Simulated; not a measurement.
# Mg2Te2, PBEsol: a self-consistent calculation at fixed positions

Program: an electronic-structure code (development build), plane waves with its own PAW datasets. The cell is strained, with displaced atoms. It was generated, and needn't be a real material.

## Input

Lengths are in Å, energies in eV and positions fractional. Keys for the starting density, mixing and convergence are left out.

```yaml
crystal:
  lattice:
    - [4.498892, 0.000446, -0.014015]
    - [-2.24906, 3.940836, -0.028065]
    - [-0.022829, -0.065966, 7.345845]
  atoms:
    - { symbol: Mg, position: [0.345884, 0.679623, 0.004618] }
    - { symbol: Mg, position: [0.65555, 0.334114, 0.490837] }
    - { symbol: Te, position: [0.323347, 0.68261, 0.373662] }
    - { symbol: Te, position: [0.668755, 0.339185, 0.875655] }
kpoints:
  mp_grid: { grid: [5, 5, 3], shift: [0.0, 0.0, 0.0] }
magnetization:
  spin_polarized: false
scf:
  occupations: { method: tetrahedron }
  lower_state_search: "off"
hamiltonian:
  pseudopotentials: { kind: paw }
  xc: pbesol
basis:
  ecutwfc: 420
```

## Result

- Free energy: -17630.3840 eV per cell, -4407.5960 eV per atom (its zero depends on the PAW datasets)
- Valence electrons: 52
- k-points at the start of the run: 38
- Spin: not polarised

Electrons near each atom are the smooth valence density's integral over a sphere (radii in Å: Mg 1.40, Te 1.40). The spheres may overlap, only waves up to 11 Å⁻¹ are summed, and the values aren't ionic charges.

| Atom | Electrons |
|---|---|
| Mg 1 | 8.94 |
| Mg 2 | 8.93 |
| Te 3 | 14.29 |
| Te 4 | 14.25 |

Long-wave Fourier components of the smooth valence density, as its integral over the cell times exp(-iG·r), in electrons:

| h k l | d, Å | Re | Im |
|---|---|---|---|
| 0 0 1 | 7.345 | 0.16 | -0.90 |
| 0 1 0 | 3.941 | -18.2 | 1.08 |
| 1 0 0 | 3.907 | -19.5 | -0.24 |
| 1 -1 0 | 3.907 | -20.1 | -1.48 |
| 0 0 2 | 3.672 | 15.1 | 22.5 |
| 0 1 -1 | 3.499 | -13.5 | 0.54 |
| 1 0 -1 | 3.470 | 12.7 | 0.80 |
| 1 -1 1 | 3.454 | 12.8 | 2.36 |
| 0 1 1 | 3.447 | 12.6 | -0.48 |
| 1 -1 -1 | 3.444 | -11.6 | -0.66 |
| 1 0 1 | 3.429 | -13.4 | 0.90 |
| 0 1 -2 | 2.711 | -6.74 | 8.36 |
| 1 0 -2 | 2.695 | -6.78 | 8.33 |
| 1 -1 2 | 2.680 | -4.33 | -9.91 |

This state isn't known to be the ground state.
